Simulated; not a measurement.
# SnHgK2Se4, PBE: a self-consistent calculation at fixed positions

Program: an electronic-structure code (development build), plane waves with its own PAW datasets. The cell matches entry 1535475 of the Crystallography Open Database, at 0.997 times its volume per atom.

## Input

Lengths are in Å, energies in eV and positions fractional. Keys for the starting density, mixing and convergence are left out.

```yaml
crystal:
  lattice:
    - [-4.029842, 4.029842, 3.471225]
    - [4.029842, -4.029842, 3.471225]
    - [4.029842, 4.029842, -3.471225]
  atoms:
    - { symbol: Sn, position: [0.5, 0.5, 0.0] }
    - { symbol: Hg, position: [0.0, 0.0, 0.0] }
    - { symbol: K, position: [0.5, 0.0, 0.5] }
    - { symbol: K, position: [0.0, 0.5, 0.5] }
    - { symbol: Se, position: [0.5641, 0.5641, 0.6556] }
    - { symbol: Se, position: [0.4359, 0.0915, 0.0] }
    - { symbol: Se, position: [0.9085, 0.9085, 0.3444] }
    - { symbol: Se, position: [0.0915, 0.4359, 0.0] }
kpoints:
  mp_grid: { grid: [4, 4, 3], shift: [0.0, 0.0, 0.5] }
magnetization:
  spin_polarized: false
scf:
  occupations: { method: fermi_dirac }
  lower_state_search: "off"
hamiltonian:
  pseudopotentials: { kind: paw }
  xc: pbe
basis:
  ecutwfc: 420
```

## Result

- Free energy: -44795.2490 eV per cell, -5599.4061 eV per atom (its zero depends on the PAW datasets)
- Energy extrapolated to zero smearing: -44795.2489 eV per cell
- Valence electrons: 116
- k-points at the start of the run: 17
- Spin: not polarised

Electrons near each atom are the smooth valence density's integral over a sphere (radii in Å: Sn 1.40, Hg 1.40, K 1.40, Se 1.40). The spheres may overlap, only waves up to 11 Å⁻¹ are summed, and the values aren't ionic charges.

| Atom | Electrons |
|---|---|
| Sn 1 | 12.30 |
| Hg 2 | 18.58 |
| K 3 | 7.82 |
| K 4 | 7.82 |
| Se 5 | 15.01 |
| Se 6 | 15.02 |
| Se 7 | 15.01 |
| Se 8 | 15.02 |

Long-wave Fourier components of the smooth valence density, as its integral over the cell times exp(-iG·r), in electrons:

| h k l | d, Å | Re | Im |
|---|---|---|---|
| 0 0 1 | 5.699 | 26.8 | 0.00 |
| 1 -1 0 | 5.699 | 26.8 | 0.00 |
| 0 1 0 | 5.260 | 3.38 | 0.00 |
| 0 1 -1 | 5.260 | 3.38 | 0.00 |
| 1 0 0 | 5.260 | 3.38 | 0.00 |
| 1 0 -1 | 5.260 | 3.38 | 0.00 |
| 1 -1 1 | 4.030 | 9.05 | 0.00 |
| 1 -1 -1 | 4.030 | 9.05 | 0.00 |
| 1 1 -1 | 3.471 | -12.8 | 0.00 |
| 2 -1 -1 | 3.199 | 5.65 | 33.1 |
| 0 1 1 | 3.199 | 5.65 | -33.1 |
| 0 1 -2 | 3.199 | 5.65 | -33.1 |
| 1 0 1 | 3.199 | 5.65 | -33.1 |
| 1 0 -2 | 3.199 | 5.65 | -33.1 |

This state isn't known to be the ground state.
